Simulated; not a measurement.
# MgN2B2, PBEsol: a self-consistent calculation at fixed positions

Program: an electronic-structure code (development build), plane waves with its own PAW datasets. The cell is a known structure type with other elements put in, then strained and with its atoms displaced. It was generated, and needn't be a real material.

## Input

Lengths are in Å, energies in eV and positions fractional. Keys for the starting density, mixing and convergence are left out.

```yaml
crystal:
  lattice:
    - [1.469601, 2.528061, -0.00043]
    - [-1.455159, 2.519723, -0.002528]
    - [0.003612, -0.002941, 5.015436]
  atoms:
    - { symbol: Mg, position: [0.962743, 0.035472, 0.006464] }
    - { symbol: "N", position: [0.319879, 0.32357, 0.297949] }
    - { symbol: "N", position: [0.595513, 0.68134, 0.724045] }
    - { symbol: B, position: [0.327082, 0.337628, 0.635708] }
    - { symbol: B, position: [0.693194, 0.646452, 0.400461] }
kpoints:
  mp_grid: { grid: [7, 7, 4], shift: [0.5, 0.0, 0.0] }
magnetization:
  spin_polarized: false
scf:
  occupations: { method: fermi_dirac, width: 0.0318 }
  lower_state_search: "off"
hamiltonian:
  pseudopotentials: { kind: paw }
  xc: pbesol
basis:
  ecutwfc: 420
```

## Result

- Free energy: -2971.3032 eV per cell, -594.2606 eV per atom (its zero depends on the PAW datasets)
- Energy extrapolated to zero smearing: -2971.3010 eV per cell
- Valence electrons: 26
- k-points at the start of the run: 99
- Spin: not polarised

Electrons near each atom are the smooth valence density's integral over a sphere (radii in Å: Mg 1.40, N 1.02, B 1.15). The spheres may overlap, only waves up to 11 Å⁻¹ are summed, and the values aren't ionic charges.

| Atom | Electrons |
|---|---|
| Mg 1 | 9.69 |
| N 2 | 5.11 |
| N 3 | 5.19 |
| B 4 | 3.55 |
| B 5 | 3.47 |

Long-wave Fourier components of the smooth valence density, as its integral over the cell times exp(-iG·r), in electrons:

| h k l | d, Å | Re | Im |
|---|---|---|---|
| 0 0 1 | 5.015 | 3.38 | 0.18 |
| 1 0 0 | 2.537 | 2.03 | 0.59 |
| 0 1 0 | 2.524 | 2.80 | -1.48 |
| 1 1 0 | 2.524 | 3.27 | -0.47 |
| 0 0 2 | 2.508 | 1.53 | 0.14 |
| 1 0 1 | 2.264 | 4.40 | 0.37 |
| 1 0 -1 | 2.263 | 9.58 | 3.05 |
| 0 1 -1 | 2.256 | 10.6 | -0.89 |
| 1 1 -1 | 2.256 | 3.67 | -0.81 |
| 1 1 1 | 2.253 | 10.6 | 0.69 |
| 0 1 1 | 2.253 | 3.38 | -1.42 |
| 1 0 2 | 1.784 | 7.83 | 1.37 |
| 1 0 -2 | 1.783 | 6.29 | 2.06 |
| 0 1 -2 | 1.781 | 5.65 | -0.63 |

This state isn't known to be the ground state.
